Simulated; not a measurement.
# TmPd2Si2, PBE +U: a self-consistent calculation at fixed positions

Program: an electronic-structure code (development build), plane waves with its own PAW datasets. The cell is strained, with displaced atoms. It was generated, and needn't be a real material.

## Input

Lengths are in Å, energies in eV and positions fractional. Keys for the starting density, mixing and convergence are left out.

```yaml
crystal:
  lattice:
    - [0.046961, 4.169613, -0.08237]
    - [3.981822, 0.046961, -0.059877]
    - [2.086586, 2.207601, -4.931435]
  atoms:
    - { symbol: Tm, position: [0.011721, 0.007845, 0.976675], spin: 2.0 }
    - { symbol: Pd, position: [0.750288, 0.239455, 0.51012], spin: 1.0 }
    - { symbol: Pd, position: [0.244976, 0.753766, 0.51152], spin: 1.0 }
    - { symbol: Si, position: [0.397308, 0.379122, 0.251783] }
    - { symbol: Si, position: [0.623635, 0.628908, 0.751628] }
kpoints:
  mp_grid: { grid: [5, 5, 4], shift: [0.0, 0.0, 0.5] }
magnetization:
  spin_polarized: true
scf:
  occupations: { method: fermi_dirac, width: 0.1243 }
hamiltonian:
  pseudopotentials: { kind: paw }
  xc: pbe
  hubbard:
    projectors: all-electron-ortho-atomic
    sites: [{ species: Tm, l: f, u: 3.25, j: 0.8 }]
basis:
  ecutwfc: 420
```

## Result

- Free energy: -28132.4619 eV per cell, -5626.4924 eV per atom (its zero depends on the PAW datasets)
- Energy extrapolated to zero smearing: -28132.3639 eV per cell
- Valence electrons: 67
- k-points at the start of the run: 50
- Spin: collinear
- Total spin moment of the cell: about 1.5 μB

Electrons near each atom are the smooth valence density's integral over a sphere (radii in Å: Tm 1.40, Pd 1.40, Si 1.40). The spheres may overlap, only waves up to 11 Å⁻¹ are summed, and the values aren't ionic charges. The spin moments are the program's own, from other spheres that don't overlap.

| Atom | Electrons | Spin moment, μB |
|---|---|---|
| Tm 1 | 20.82 | 1.55 |
| Pd 2 | 17.78 | 0.00 |
| Pd 3 | 17.76 | 0.00 |
| Si 4 | 3.83 | 0.00 |
| Si 5 | 4.04 | 0.00 |

Eigenvalues of the Hubbard occupation matrices (spin up; spin down):

- Tm 1 4f: 1.00 1.00 1.00 1.00 1.00 1.00 1.00; 0.01 0.46 0.99 1.00 1.00 1.00 1.00

Long-wave Fourier components of the smooth valence density, as its integral over the cell times exp(-iG·r), in electrons:

| h k l | d, Å | Re | Im |
|---|---|---|---|
| 0 0 1 | 4.856 | -10.9 | 4.90 |
| 1 0 1 | 3.885 | 15.0 | 1.52 |
| 1 0 0 | 3.775 | 15.3 | -1.11 |
| 0 1 1 | 3.721 | 13.6 | 1.86 |
| 0 1 0 | 3.645 | 16.1 | -0.76 |
| 1 1 1 | 2.910 | -5.35 | 0.87 |
| 1 -1 0 | 2.846 | -5.26 | -0.31 |
| 1 0 2 | 2.607 | 15.2 | 3.03 |
| 1 1 2 | 2.552 | 33.8 | 0.42 |
| 0 1 2 | 2.548 | 15.6 | 3.25 |
| 1 0 -1 | 2.509 | 13.9 | -3.13 |
| 0 1 -1 | 2.476 | 13.5 | -2.78 |
| 1 -1 1 | 2.462 | 32.8 | 0.25 |
| 1 -1 -1 | 2.449 | 32.7 | -1.15 |

This state isn't known to be the ground state. An open f shell has many self-consistent states, and a run often ends in a higher one.
